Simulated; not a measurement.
# Ru4Sb4, PBE: a self-consistent calculation at fixed positions

Program: an electronic-structure code (development build), plane waves with its own PAW datasets. The cell is strained, with displaced atoms. It was generated, and needn't be a real material.

## Input

Lengths are in Å, energies in eV and positions fractional. Keys for the starting density, mixing and convergence are left out.

```yaml
crystal:
  lattice:
    - [5.917001, -0.028814, -0.046027]
    - [-0.017896, 3.682057, -0.009088]
    - [-0.050805, -0.016152, 6.61966]
  atoms:
    - { symbol: Ru, position: [0.978867, 0.153424, 0.188891] }
    - { symbol: Ru, position: [0.487495, 0.785172, 0.692238] }
    - { symbol: Ru, position: [0.535137, 0.298006, 0.283237] }
    - { symbol: Ru, position: [0.057138, 0.736215, 0.799387] }
    - { symbol: Sb, position: [0.186696, 0.360087, 0.5609] }
    - { symbol: Sb, position: [0.343777, 0.687517, 0.074943] }
    - { symbol: Sb, position: [0.733798, 0.255539, 0.930527] }
    - { symbol: Sb, position: [0.806683, 0.813921, 0.431941] }
kpoints:
  mp_grid: { grid: [3, 5, 3], shift: [0.0, 0.0, 0.5] }
magnetization:
  spin_polarized: false
scf:
  occupations: { method: fermi_dirac, width: 0.0349 }
  lower_state_search: "off"
hamiltonian:
  pseudopotentials: { kind: paw }
  xc: pbe
basis:
  ecutwfc: 420
```

## Result

- Free energy: -49448.2633 eV per cell, -6181.0329 eV per atom (its zero depends on the PAW datasets)
- Energy extrapolated to zero smearing: -49448.2486 eV per cell
- Valence electrons: 124
- k-points at the start of the run: 23
- Spin: not polarised

Electrons near each atom are the smooth valence density's integral over a sphere (radii in Å: Ru 1.40, Sb 1.40). The spheres may overlap, only waves up to 11 Å⁻¹ are summed, and the values aren't ionic charges.

| Atom | Electrons |
|---|---|
| Ru 1 | 15.63 |
| Ru 2 | 15.31 |
| Ru 3 | 15.57 |
| Ru 4 | 15.59 |
| Sb 5 | 13.59 |
| Sb 6 | 13.53 |
| Sb 7 | 13.53 |
| Sb 8 | 13.59 |

Long-wave Fourier components of the smooth valence density, as its integral over the cell times exp(-iG·r), in electrons:

| h k l | d, Å | Re | Im |
|---|---|---|---|
| 0 0 1 | 6.619 | 1.17 | -1.23 |
| 1 0 0 | 5.916 | 0.36 | 1.19 |
| 1 0 -1 | 4.445 | -7.86 | -1.41 |
| 1 0 1 | 4.378 | 9.53 | 3.23 |
| 0 1 0 | 3.682 | -2.25 | 3.00 |
| 0 0 2 | 3.309 | -8.90 | -3.79 |
| 0 1 -1 | 3.224 | 23.1 | -0.01 |
| 0 1 1 | 3.211 | -22.0 | -7.02 |
| 1 -1 0 | 3.140 | -2.69 | 14.4 |
| 1 1 0 | 3.112 | 15.8 | 8.80 |
| 2 0 0 | 2.958 | 9.92 | -0.56 |
| 1 0 -2 | 2.908 | 24.9 | -2.99 |
| 1 0 2 | 2.869 | -19.6 | 5.56 |
| 1 -1 -1 | 2.841 | -21.3 | 11.8 |

This state isn't known to be the ground state.
